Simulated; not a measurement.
# HgTiO3, r2SCAN0: a self-consistent calculation at fixed positions

Program: an electronic-structure code (development build), plane waves with its own PAW datasets. The cell is a known structure type with other elements put in, at an estimated volume. It was generated, and needn't be a real material.

## Input

Lengths are in Å, energies in eV and positions fractional. Keys for the starting density, mixing and convergence are left out.

```yaml
crystal:
  lattice:
    - [3.83668316, 0.0, 0.0]
    - [0.0, 3.83668316, 0.0]
    - [0.0, 0.0, 3.93066692]
  atoms:
    - { symbol: Hg, position: [0.0, 0.0, 0.0] }
    - { symbol: Ti, position: [0.5, 0.5, 0.525], spin: 1.0 }
    - { symbol: O, position: [0.5, 0.5, 0.072] }
    - { symbol: O, position: [0.5, 0.0, 0.572] }
    - { symbol: O, position: [0.0, 0.5, 0.572] }
kpoints:
  mp_grid: { grid: [3, 3, 3], shift: [0, 0, 0] }
magnetization:
  spin_polarized: true
scf:
  occupations: { method: fermi_dirac, width: 0.0198 }
hamiltonian:
  pseudopotentials: { kind: paw }
  xc: r2scan0
basis:
  ecutwfc: 500
```

## Result

The hybrid ran on the mesh above. Its free energy and density were then corrected to a 5×5×5 mesh, by adding the change that an r2SCAN run showed between the two meshes.

- Free energy: -18034.4610 eV per cell, -3606.8922 eV per atom (its zero depends on the PAW datasets)
- Valence electrons: 50
- k-points at the start of the run: 6
- Spin: collinear, with every site's spin moment under 0.01 μB

Electrons near each atom are the smooth valence density's integral over a sphere (radii in Å: Hg 1.40, Ti 1.40, O 0.95). The spheres may overlap, only waves up to 11 Å⁻¹ are summed, and the values aren't ionic charges.

| Atom | Electrons |
|---|---|
| Hg 1 | 18.17 |
| Ti 2 | 12.25 |
| O 3 | 5.78 |
| O 4 | 5.79 |
| O 5 | 5.79 |

Long-wave Fourier components of the smooth valence density, as its integral over the cell times exp(-iG·r), in electrons:

| h k l | d, Å | Re | Im |
|---|---|---|---|
| 0 0 1 | 3.931 | 1.79 | 3.59 |
| 0 1 0 | 3.837 | 1.18 | 0.00 |
| 1 0 0 | 3.837 | 1.18 | 0.00 |
| 0 1 1 | 2.746 | 14.2 | 0.89 |
| 0 1 -1 | 2.746 | 14.2 | -0.89 |
| 1 0 1 | 2.746 | 14.2 | 0.89 |
| 1 0 -1 | 2.746 | 14.2 | -0.89 |
| 1 1 0 | 2.713 | 13.7 | 0.00 |
| 1 -1 0 | 2.713 | 13.7 | 0.00 |
| 1 1 1 | 2.233 | 13.4 | -3.78 |
| 1 1 -1 | 2.233 | 13.4 | 3.78 |
| 1 -1 1 | 2.233 | 13.4 | -3.78 |
| 1 -1 -1 | 2.233 | 13.4 | 3.78 |
| 0 0 2 | 1.965 | 17.6 | -8.50 |

This state isn't known to be the ground state. A hybrid can settle in a wrong state on a partly filled d or f shell, so these values are doubtful.
